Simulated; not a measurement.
# Ag2F8Au2, a composed functional: a self-consistent calculation at fixed positions

Program: an electronic-structure code (development build), plane waves with its own PAW datasets. The cell matches entry 4331391 of the Crystallography Open Database, at 1.002 times its volume per atom.

## Input

Lengths are in Å, energies in eV and positions fractional. Keys for the starting density, mixing and convergence are left out.

```yaml
crystal:
  lattice:
    - [0.0, 5.794989, 0.0]
    - [5.794989, 0.0, 0.0]
    - [2.897494, 2.897494, -5.412051]
  atoms:
    - { symbol: Ag, position: [0.25, 0.25, 0.5] }
    - { symbol: Ag, position: [0.75, 0.75, 0.5] }
    - { symbol: F, position: [0.5478, 0.0478, 0.2392] }
    - { symbol: F, position: [0.0478, 0.213, 0.2392] }
    - { symbol: F, position: [0.213, 0.713, 0.2392] }
    - { symbol: F, position: [0.713, 0.5478, 0.2392] }
    - { symbol: F, position: [0.9522, 0.787, 0.7608] }
    - { symbol: F, position: [0.4522, 0.9522, 0.7608] }
    - { symbol: F, position: [0.287, 0.4522, 0.7608] }
    - { symbol: F, position: [0.787, 0.287, 0.7608] }
    - { symbol: Au, position: [0.5, 0.0, 0.0] }
    - { symbol: Au, position: [0.0, 0.5, 0.0] }
kpoints:
  mp_grid: { grid: [4, 4, 4], shift: [0.0, 0.0, 0.5] }
magnetization:
  spin_polarized: false
scf:
  occupations: { method: fermi_dirac }
  lower_state_search: "off"
hamiltonian:
  pseudopotentials: { kind: paw }
  xc: { exchange: r2scan, correlation: pbe }
total_charge: 2
basis:
  ecutwfc: 500
```

## Result

- Free energy: -48010.7791 eV per cell, -4000.8983 eV per atom (its zero depends on the PAW datasets)
- Energy extrapolated to zero smearing: -48010.5777 eV per cell
- Valence electrons: 130
- k-points at the start of the run: 11
- Spin: not polarised

Electrons near each atom are the smooth valence density's integral over a sphere (radii in Å: Ag 1.40, F 0.96, Au 1.40). The spheres may overlap, only waves up to 11 Å⁻¹ are summed, and the values aren't ionic charges.

| Atom | Electrons |
|---|---|
| Ag 1 | 17.40 |
| Ag 2 | 17.40 |
| F 3 | 6.70 |
| F 4 | 6.70 |
| F 5 | 6.70 |
| F 6 | 6.70 |
| F 7 | 6.70 |
| F 8 | 6.70 |
| F 9 | 6.70 |
| F 10 | 6.70 |
| Au 11 | 18.32 |
| Au 12 | 18.32 |

Long-wave Fourier components of the smooth valence density, as its integral over the cell times exp(-iG·r), in electrons:

| h k l | d, Å | Re | Im |
|---|---|---|---|
| 0 0 1 | 5.412 | 2.52 | 0.00 |
| 1 1 1 | 4.098 | -10.5 | 0.00 |
| 1 -1 0 | 4.098 | -10.5 | 0.00 |
| 1 -1 1 | 3.267 | -51.7 | 0.00 |
| 1 -1 -1 | 3.267 | -51.7 | 0.00 |
| 1 1 0 | 3.267 | -51.7 | 0.00 |
| 1 1 2 | 3.267 | -51.7 | 0.00 |
| 0 2 1 | 2.897 | 25.1 | 0.00 |
| 2 0 1 | 2.897 | 25.1 | 0.00 |
| 0 0 2 | 2.706 | 3.82 | 0.00 |
| 0 2 0 | 2.554 | -4.10 | 0.00 |
| 2 0 0 | 2.554 | -4.10 | 0.00 |
| 0 2 2 | 2.554 | -4.10 | 0.00 |
| 2 0 2 | 2.554 | -4.10 | 0.00 |

This state isn't known to be the ground state.
